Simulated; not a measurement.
# Cu4O8Rb4, PBE +U: a self-consistent calculation at fixed positions

Program: an electronic-structure code (development build), plane waves with its own PAW datasets. The cell matches entry 1527506 of the Crystallography Open Database, at 1.034 times its volume per atom.

## Input

Lengths are in Å, energies in eV and positions fractional. Keys for the starting density, mixing and convergence are left out.

```yaml
crystal:
  lattice:
    - [4.83301742, 0.0, 0.0]
    - [2.41650871, -6.07665998, -5.4902269]
    - [2.41650871, 6.07665998, -5.4902269]
  atoms:
    - { symbol: Cu, position: [0.125, 0.875, 0.875] }
    - { symbol: Cu, position: [0.625, 0.375, 0.375] }
    - { symbol: Cu, position: [0.375, 0.625, 0.625] }
    - { symbol: Cu, position: [0.875, 0.125, 0.125] }
    - { symbol: O, position: [0.0, 0.896, 0.104] }
    - { symbol: O, position: [0.5, 0.396, 0.604] }
    - { symbol: O, position: [0.25, 0.854, 0.646] }
    - { symbol: O, position: [0.75, 0.354, 0.146] }
    - { symbol: O, position: [0.0, 0.104, 0.896] }
    - { symbol: O, position: [0.5, 0.604, 0.396] }
    - { symbol: O, position: [0.25, 0.646, 0.854] }
    - { symbol: O, position: [0.75, 0.146, 0.354] }
    - { symbol: Rb, position: [0.125, 0.567, 0.183] }
    - { symbol: Rb, position: [0.625, 0.067, 0.683] }
    - { symbol: Rb, position: [0.375, 0.933, 0.317] }
    - { symbol: Rb, position: [0.875, 0.433, 0.817] }
kpoints:
  mp_grid: { grid: [4, 3, 3], shift: [0.5, 0.0, 0.0] }
magnetization:
  spin_polarized: false
scf:
  occupations: { method: cold, width: 0.0413 }
hamiltonian:
  pseudopotentials: { kind: paw }
  xc: pbe
  hubbard:
    projectors: all-electron-ortho-atomic
    sites: [{ species: Cu, l: d, u: 4.14, j: 0.83 }]
basis:
  ecutwfc: 420
```

## Result

- Free energy: -44101.7909 eV per cell, -2756.3619 eV per atom (its zero depends on the PAW datasets)
- Energy extrapolated to zero smearing: -44101.7909 eV per cell
- Valence electrons: 160
- k-points at the start of the run: 12
- Spin: not polarised

Electrons near each atom are the smooth valence density's integral over a sphere (radii in Å: Cu 1.40, O 0.95, Rb 1.40). The spheres may overlap, only waves up to 11 Å⁻¹ are summed, and the values aren't ionic charges.

| Atom | Electrons |
|---|---|
| Cu 1 | 19.63 |
| Cu 2 | 19.63 |
| Cu 3 | 19.63 |
| Cu 4 | 19.63 |
| O 5 | 5.58 |
| O 6 | 5.58 |
| O 7 | 5.58 |
| O 8 | 5.58 |
| O 9 | 5.58 |
| O 10 | 5.58 |
| O 11 | 5.58 |
| O 12 | 5.58 |
| Rb 13 | 7.49 |
| Rb 14 | 7.49 |
| Rb 15 | 7.49 |
| Rb 16 | 7.49 |

Eigenvalues of the Hubbard occupation matrices (for one spin):

- Cu 1 3d: 0.67 0.97 1.00 1.00 1.00
- Cu 2 3d: 0.67 0.97 1.00 1.00 1.00
- Cu 3 3d: 0.67 0.97 1.00 1.00 1.00
- Cu 4 3d: 0.67 0.97 1.00 1.00 1.00

Long-wave Fourier components of the smooth valence density, as its integral over the cell times exp(-iG·r), in electrons:

| h k l | d, Å | Re | Im |
|---|---|---|---|
| 0 1 -1 | 6.077 | 60.5 | 0.00 |
| 1 0 1 | 4.491 | 91.5 | 0.00 |
| 1 1 0 | 4.491 | 91.5 | 0.00 |
| 0 0 2 | 4.074 | -15.2 | 0.00 |
| 0 2 0 | 4.074 | 15.2 | 0.00 |
| 1 0 -1 | 3.476 | 18.6 | 0.00 |
| 1 1 2 | 3.476 | 18.6 | 0.00 |
| 1 2 1 | 3.476 | -18.6 | 0.00 |
| 1 -1 0 | 3.476 | -18.6 | 0.00 |
| 1 2 -1 | 3.105 | 59.9 | 0.00 |
| 1 -1 2 | 3.105 | 59.9 | 0.00 |
| 0 2 -2 | 3.038 | 28.1 | 0.00 |
| 0 2 2 | 2.745 | -36.2 | 0.00 |
| 1 0 3 | 2.703 | -6.71 | 0.00 |

This state isn't known to be the ground state.
